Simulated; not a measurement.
# Al2K2O4, a composed functional: a self-consistent calculation at fixed positions

Program: an electronic-structure code (development build), plane waves with its own PAW datasets. The cell is strained, with displaced atoms. It was generated, and needn't be a real material.

## Input

Lengths are in Å, energies in eV and positions fractional. Keys for the starting density, mixing and convergence are left out.

```yaml
crystal:
  lattice:
    - [8.5e-05, 3.989673, 4.012875]
    - [3.99982, -0.00752, 4.02048]
    - [4.003691, 4.00115, -0.011392]
  atoms:
    - { symbol: Al, position: [0.123672, 0.128914, 0.118161] }
    - { symbol: Al, position: [0.865463, 0.88525, 0.858417] }
    - { symbol: K, position: [0.33953, 0.37539, 0.395215] }
    - { symbol: K, position: [0.678749, 0.613636, 0.584803] }
    - { symbol: O, position: [0.054248, 0.994616, 0.971558] }
    - { symbol: O, position: [0.48165, 0.989632, 0.006991] }
    - { symbol: O, position: [0.007857, 0.989772, 0.504743] }
    - { symbol: O, position: [0.019652, 0.471559, 0.980419] }
kpoints:
  mp_grid: { grid: [2, 2, 2], shift: [0, 0, 0] }
magnetization:
  spin_polarized: false
scf:
  occupations: { method: fermi_dirac }
hamiltonian:
  pseudopotentials: { kind: paw }
  xc:
    exchange: pbe
    correlation: pbe
    exx: { coeff: 0.391, omega: 0.2 }
basis:
  ecutwfc: 420
```

## Result

The hybrid ran on the mesh above. Its free energy and density were then corrected to a 4×4×4 mesh, by adding the change that a PBE run showed between the two meshes.

- Free energy: -6432.1359 eV per cell, -804.0170 eV per atom (its zero depends on the PAW datasets)
- Valence electrons: 48
- k-points at the start of the run: 8
- Spin: not polarised

Electrons near each atom are the smooth valence density's integral over a sphere (radii in Å: Al 1.40, K 1.40, O 0.95). The spheres may overlap, only waves up to 11 Å⁻¹ are summed, and the values aren't ionic charges.

| Atom | Electrons |
|---|---|
| Al 1 | 5.91 |
| Al 2 | 4.06 |
| K 3 | 7.80 |
| K 4 | 7.80 |
| O 5 | 5.85 |
| O 6 | 5.89 |
| O 7 | 5.90 |
| O 8 | 5.88 |

Long-wave Fourier components of the smooth valence density, as the integral over the cell of the density times exp(-iG·r), in electrons:

| h k l | d, Å | Re | Im |
|---|---|---|---|
| 0 0 1 | 4.638 | 1.89 | 1.05 |
| 0 1 0 | 4.632 | 3.39 | -0.52 |
| 1 1 1 | 4.620 | -3.10 | -2.15 |
| 1 0 0 | 4.620 | 6.27 | -3.12 |
| 1 1 0 | 4.022 | -3.19 | -2.78 |
| 0 1 1 | 4.002 | 2.90 | -0.27 |
| 1 0 1 | 3.999 | -1.25 | -0.86 |
| 0 1 -1 | 2.843 | 9.97 | -1.24 |
| 1 0 -1 | 2.838 | 8.35 | -5.02 |
| 1 2 1 | 2.836 | -10.3 | -0.66 |
| 1 1 2 | 2.830 | -9.76 | -2.81 |
| 2 1 1 | 2.829 | -10.2 | -0.81 |
| 1 -1 0 | 2.827 | 9.45 | -1.75 |
| 1 1 -1 | 2.427 | -10.8 | -2.42 |

This state isn't known to be the ground state.
